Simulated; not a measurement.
# InKO6Li6, PBE: a self-consistent calculation at fixed positions

Program: an electronic-structure code (development build), plane waves with its own PAW datasets. The cell is a known structure type with other elements put in, at an estimated volume. It was generated, and needn't be a real material.

## Input

Lengths are in Å, energies in eV and positions fractional. Keys for the starting density, mixing and convergence are left out.

```yaml
crystal:
  lattice:
    - [4.189794, 2.418979, 2.420811]
    - [-4.189794, 2.418979, 2.420811]
    - [0.0, -4.837958, 2.420811]
  atoms:
    - { symbol: In, position: [0.0, 0.0, 0.0] }
    - { symbol: K, position: [0.5, 0.5, 0.5] }
    - { symbol: O, position: [0.2781, 0.9103, 0.2781] }
    - { symbol: O, position: [0.2781, 0.2781, 0.9103] }
    - { symbol: O, position: [0.9103, 0.2781, 0.2781] }
    - { symbol: O, position: [0.7219, 0.0897, 0.7219] }
    - { symbol: O, position: [0.0897, 0.7219, 0.7219] }
    - { symbol: O, position: [0.7219, 0.7219, 0.0897] }
    - { symbol: Li, position: [0.6549, 0.3451, 0.0] }
    - { symbol: Li, position: [0.0, 0.6549, 0.3451] }
    - { symbol: Li, position: [0.3451, 0.0, 0.6549] }
    - { symbol: Li, position: [0.3451, 0.6549, 0.0] }
    - { symbol: Li, position: [0.0, 0.3451, 0.6549] }
    - { symbol: Li, position: [0.6549, 0.0, 0.3451] }
kpoints:
  mp_grid: { grid: [4, 4, 4], shift: [0.5, 0.5, 0.5] }
magnetization:
  spin_polarized: false
scf:
  occupations: { method: fermi_dirac }
  lower_state_search: "off"
hamiltonian:
  pseudopotentials: { kind: paw }
  xc: pbe
basis:
  ecutwfc: 420
```

## Result

- Free energy: -11775.1706 eV per cell, -841.0836 eV per atom (its zero depends on the PAW datasets)
- Energy extrapolated to zero smearing: -11775.0380 eV per cell
- Valence electrons: 76
- k-points at the start of the run: 10
- Spin: not polarised

Electrons near each atom are the smooth valence density's integral over a sphere (radii in Å: In 1.40, K 1.40, O 0.95, Li 1.40). The spheres may overlap, only waves up to 11 Å⁻¹ are summed, and the values aren't ionic charges.

| Atom | Electrons |
|---|---|
| In 1 | 11.91 |
| K 2 | 7.86 |
| O 3 | 5.63 |
| O 4 | 5.63 |
| O 5 | 5.63 |
| O 6 | 5.63 |
| O 7 | 5.63 |
| O 8 | 5.63 |
| Li 9 | 3.83 |
| Li 10 | 3.83 |
| Li 11 | 3.83 |
| Li 12 | 3.83 |
| Li 13 | 3.83 |
| Li 14 | 3.83 |

Long-wave Fourier components of the smooth valence density, as its integral over the cell times exp(-iG·r), in electrons:

| h k l | d, Å | Re | Im |
|---|---|---|---|
| 0 0 1 | 5.133 | 8.22 | 0.00 |
| 0 1 0 | 5.133 | 8.22 | 0.00 |
| 1 0 0 | 5.133 | 8.22 | 0.00 |
| 0 1 -1 | 4.190 | 5.41 | 0.00 |
| 1 0 -1 | 4.190 | 5.41 | 0.00 |
| 1 -1 0 | 4.190 | 5.41 | 0.00 |
| 0 1 1 | 3.247 | 11.1 | 0.00 |
| 1 0 1 | 3.247 | 11.1 | 0.00 |
| 1 1 0 | 3.247 | 11.1 | 0.00 |
| 1 1 -1 | 3.246 | 14.0 | 0.00 |
| 1 -1 1 | 3.246 | 14.0 | 0.00 |
| 1 -1 -1 | 3.246 | 14.0 | 0.00 |
| 0 1 -2 | 2.566 | -11.7 | 0.00 |
| 1 0 -2 | 2.566 | -11.7 | 0.00 |

This state isn't known to be the ground state.
